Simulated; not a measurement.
# O2Rb2Hg, a composed functional: a self-consistent calculation at fixed positions

Program: an electronic-structure code (development build), plane waves with its own PAW datasets. The cell is a known structure type with other elements put in, at an estimated volume, with no exact symmetry. It was generated, and needn't be a real material.

## Input

Lengths are in Å, energies in eV and positions fractional. Keys for the starting density, mixing and convergence are left out.

```yaml
crystal:
  lattice:
    - [0.0235723, 4.14872795, 0.01318094]
    - [4.1747643, 0.0235723, 0.03928986]
    - [2.03167231, 2.06350651, -7.08978011]
  atoms:
    - { symbol: O, position: [0.148899, 0.154019, 0.729885] }
    - { symbol: O, position: [0.863093, 0.830664, 0.244866] }
    - { symbol: Rb, position: [0.306756, 0.263406, 0.334421] }
    - { symbol: Rb, position: [0.653861, 0.690977, 0.659084] }
    - { symbol: Hg, position: [0.058506, 0.034893, 0.991576] }
kpoints:
  mp_grid: { grid: [5, 5, 3], shift: [0.0, 0.0, 0.5] }
magnetization:
  spin_polarized: false
scf:
  occupations: { method: fermi_dirac }
  lower_state_search: "off"
hamiltonian:
  pseudopotentials: { kind: paw }
  xc: { exchange: slater, correlation: none }
basis:
  ecutwfc: 420
```

## Result

- Free energy: -20531.3960 eV per cell, -4106.2792 eV per atom (its zero depends on the PAW datasets)
- Energy extrapolated to zero smearing: -20531.3960 eV per cell
- Valence electrons: 50
- k-points at the start of the run: 38
- Spin: not polarised

Electrons near each atom are the smooth valence density's integral over a sphere (radii in Å: O 0.95, Rb 1.40, Hg 1.40). The spheres may overlap, only waves up to 11 Å⁻¹ are summed, and the values aren't ionic charges.

| Atom | Electrons |
|---|---|
| O 1 | 5.59 |
| O 2 | 5.59 |
| Rb 3 | 7.44 |
| Rb 4 | 7.44 |
| Hg 5 | 19.17 |

Long-wave Fourier components of the smooth valence density, as the integral over the cell of the density times exp(-iG·r), in electrons:

| h k l | d, Å | Re | Im |
|---|---|---|---|
| 0 0 1 | 7.115 | 9.61 | 0.75 |
| 0 1 0 | 4.026 | 17.7 | -3.39 |
| 1 0 0 | 3.989 | 15.4 | -6.28 |
| 0 1 1 | 3.985 | 15.5 | -2.69 |
| 1 0 1 | 3.976 | 16.4 | -5.14 |
| 0 0 2 | 3.558 | -0.55 | -0.31 |
| 0 1 -1 | 3.163 | 12.6 | -2.22 |
| 1 0 -1 | 3.132 | 12.9 | -3.49 |
| 1 0 2 | 3.113 | 14.5 | -2.68 |
| 0 1 2 | 3.105 | 15.4 | -1.06 |
| 1 1 1 | 2.959 | 26.3 | -3.31 |
| 1 -1 0 | 2.926 | 28.4 | -2.69 |
| 1 1 0 | 2.750 | 1.23 | -7.83 |
| 1 1 2 | 2.715 | 10.3 | -5.40 |

This state isn't known to be the ground state.
